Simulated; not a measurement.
# Ge2H8, r2SCAN: a self-consistent calculation at fixed positions

Program: an electronic-structure code (development build), plane waves with its own PAW datasets. The cell is a known structure type with other elements put in, at an estimated volume. It was generated, and needn't be a real material.

## Input

Lengths are in Å, energies in eV and positions fractional. Keys for the starting density, mixing and convergence are left out.

```yaml
crystal:
  lattice:
    - [0.0, 4.324182, 0.0]
    - [4.219317, -2.162091, 0.0]
    - [-0.145669, 2.162091, -7.262668]
  atoms:
    - { symbol: Ge, position: [0.9258, 0.75, 0.75] }
    - { symbol: Ge, position: [0.0742, 0.25, 0.25] }
    - { symbol: H, position: [0.9698, 0.4509, 0.8035] }
    - { symbol: H, position: [0.3224, 0.0491, 0.6965] }
    - { symbol: H, position: [0.0302, 0.5491, 0.1965] }
    - { symbol: H, position: [0.6776, 0.9509, 0.3035] }
    - { symbol: H, position: [0.7493, 0.6467, 0.5765] }
    - { symbol: H, position: [0.6791, 0.8533, 0.9235] }
    - { symbol: H, position: [0.2507, 0.3533, 0.4235] }
    - { symbol: H, position: [0.3209, 0.1467, 0.0765] }
kpoints:
  mp_grid: { grid: [5, 4, 3], shift: [0.0, 0.0, 0.0] }
magnetization:
  spin_polarized: false
scf:
  occupations: { method: fermi_dirac }
  lower_state_search: "off"
hamiltonian:
  pseudopotentials: { kind: paw }
  xc: r2scan
basis:
  ecutwfc: 500
```

## Result

- Free energy: -8731.7783 eV per cell, -873.1778 eV per atom (its zero depends on the PAW datasets)
- Energy extrapolated to zero smearing: -8731.7783 eV per cell
- Valence electrons: 36
- k-points at the start of the run: 31
- Spin: not polarised

Electrons near each atom are the smooth valence density's integral over a sphere (radii in Å: Ge 1.40, H 0.66). The spheres may overlap, only waves up to 11 Å⁻¹ are summed, and the values aren't ionic charges.

| Atom | Electrons |
|---|---|
| Ge 1 | 13.28 |
| Ge 2 | 13.28 |
| H 3 | 0.64 |
| H 4 | 0.64 |
| H 5 | 0.64 |
| H 6 | 0.64 |
| H 7 | 0.65 |
| H 8 | 0.65 |
| H 9 | 0.65 |
| H 10 | 0.65 |

Long-wave Fourier components of the smooth valence density, as the integral over the cell of the density times exp(-iG·r), in electrons:

| h k l | d, Å | Re | Im |
|---|---|---|---|
| 1 0 0 | 3.728 | 19.4 | 0.00 |
| 1 -1 1 | 3.728 | 19.4 | 0.00 |
| 1 0 1 | 3.712 | -9.81 | 0.00 |
| 1 -1 0 | 3.712 | 9.81 | 0.00 |
| 0 1 -1 | 3.680 | 22.3 | 0.00 |
| 0 0 2 | 3.631 | -21.9 | 0.00 |
| 0 1 1 | 3.616 | -20.9 | 0.00 |
| 1 0 -1 | 3.026 | 9.10 | 0.00 |
| 1 -1 2 | 3.026 | -9.10 | 0.00 |
| 1 0 2 | 2.999 | -18.9 | 0.00 |
| 1 -1 -1 | 2.999 | -18.9 | 0.00 |
| 1 1 0 | 2.333 | -11.1 | 0.00 |
| 1 -2 1 | 2.333 | 11.1 | 0.00 |
| 1 0 -2 | 2.329 | -14.7 | 0.00 |

This state isn't known to be the ground state.
